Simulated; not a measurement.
# Cl8Tl2PdHg, a composed functional: a self-consistent calculation at fixed positions

Program: an electronic-structure code (development build), plane waves with its own PAW datasets. The cell is a crystal's, with a point defect. It was generated, and needn't be a real material.

## Input

Lengths are in Å, energies in eV and positions fractional. Keys for the starting density, mixing and convergence are left out.

```yaml
crystal:
  lattice:
    - [5.607187, 3.318499, 0.019066]
    - [5.657676, -3.403733, 0.077602]
    - [3.121608, 0.055857, -9.118157]
  atoms:
    - { symbol: Cl, position: [0.918097, 0.922134, 0.695526] }
    - { symbol: Cl, position: [0.081228, 0.086379, 0.304813] }
    - { symbol: Tl, position: [0.393486, 0.399008, 0.839567] }
    - { symbol: Tl, position: [0.589897, 0.612187, 0.160007] }
    - { symbol: Pd, position: [0.014271, 0.017891, 0.999951] }
    - { symbol: Cl, position: [0.350968, 0.352698, 0.484426] }
    - { symbol: Cl, position: [0.639994, 0.652968, 0.512776] }
    - { symbol: Hg, position: [0.133658, 0.129192, 0.601642] }
    - { symbol: Cl, position: [0.903203, 0.379917, 0.870727] }
    - { symbol: Cl, position: [0.61849, 0.092087, 0.134802] }
    - { symbol: Cl, position: [0.098237, 0.609101, 0.12661] }
    - { symbol: Cl, position: [0.390599, 0.900795, 0.862486] }
kpoints:
  mp_grid: { grid: [3, 3, 2], shift: [0.5, 0.0, 0.5] }
magnetization:
  spin_polarized: false
scf:
  occupations: { method: fermi_dirac, width: 0.0147 }
  lower_state_search: "off"
hamiltonian:
  pseudopotentials: { kind: paw }
  xc: { exchange: r2scan, correlation: pbesol }
basis:
  ecutwfc: 500
```

## Result

- Free energy: -52481.5135 eV per cell, -4373.4595 eV per atom (its zero depends on the PAW datasets)
- Energy extrapolated to zero smearing: -52481.5047 eV per cell
- Valence electrons: 120
- k-points at the start of the run: 9
- Spin: not polarised

Electrons near each atom are the smooth valence density's integral over a sphere (radii in Å: Cl 1.28, Tl 1.40, Pd 1.40, Hg 1.40). The spheres may overlap, only waves up to 11 Å⁻¹ are summed, and the values aren't ionic charges.

| Atom | Electrons |
|---|---|
| Cl 1 | 6.25 |
| Cl 2 | 6.03 |
| Tl 3 | 11.05 |
| Tl 4 | 11.04 |
| Pd 5 | 17.17 |
| Cl 6 | 6.16 |
| Cl 7 | 6.03 |
| Hg 8 | 18.52 |
| Cl 9 | 6.26 |
| Cl 10 | 6.15 |
| Cl 11 | 6.14 |
| Cl 12 | 6.24 |

Long-wave Fourier components of the smooth valence density, as its integral over the cell times exp(-iG·r), in electrons:

| h k l | d, Å | Re | Im |
|---|---|---|---|
| 0 0 1 | 9.144 | 14.6 | 11.1 |
| 0 1 0 | 5.741 | 15.0 | -13.8 |
| 1 0 0 | 5.639 | 13.6 | -14.9 |
| 1 1 1 | 5.419 | 18.1 | 10.0 |
| 1 1 0 | 5.344 | 16.6 | -19.9 |
| 1 0 1 | 5.243 | 14.1 | 15.4 |
| 0 1 1 | 5.242 | 13.3 | 14.9 |
| 0 0 2 | 4.572 | 11.5 | -15.0 |
| 0 1 -1 | 4.555 | -10.8 | 1.36 |
| 1 0 -1 | 4.453 | -9.74 | 1.34 |
| 1 1 2 | 4.189 | -2.71 | -5.93 |
| 1 1 -1 | 4.085 | 13.7 | 9.99 |
| 1 0 2 | 3.915 | 14.5 | -13.2 |
| 0 1 2 | 3.881 | 14.2 | -14.4 |

This state isn't known to be the ground state.
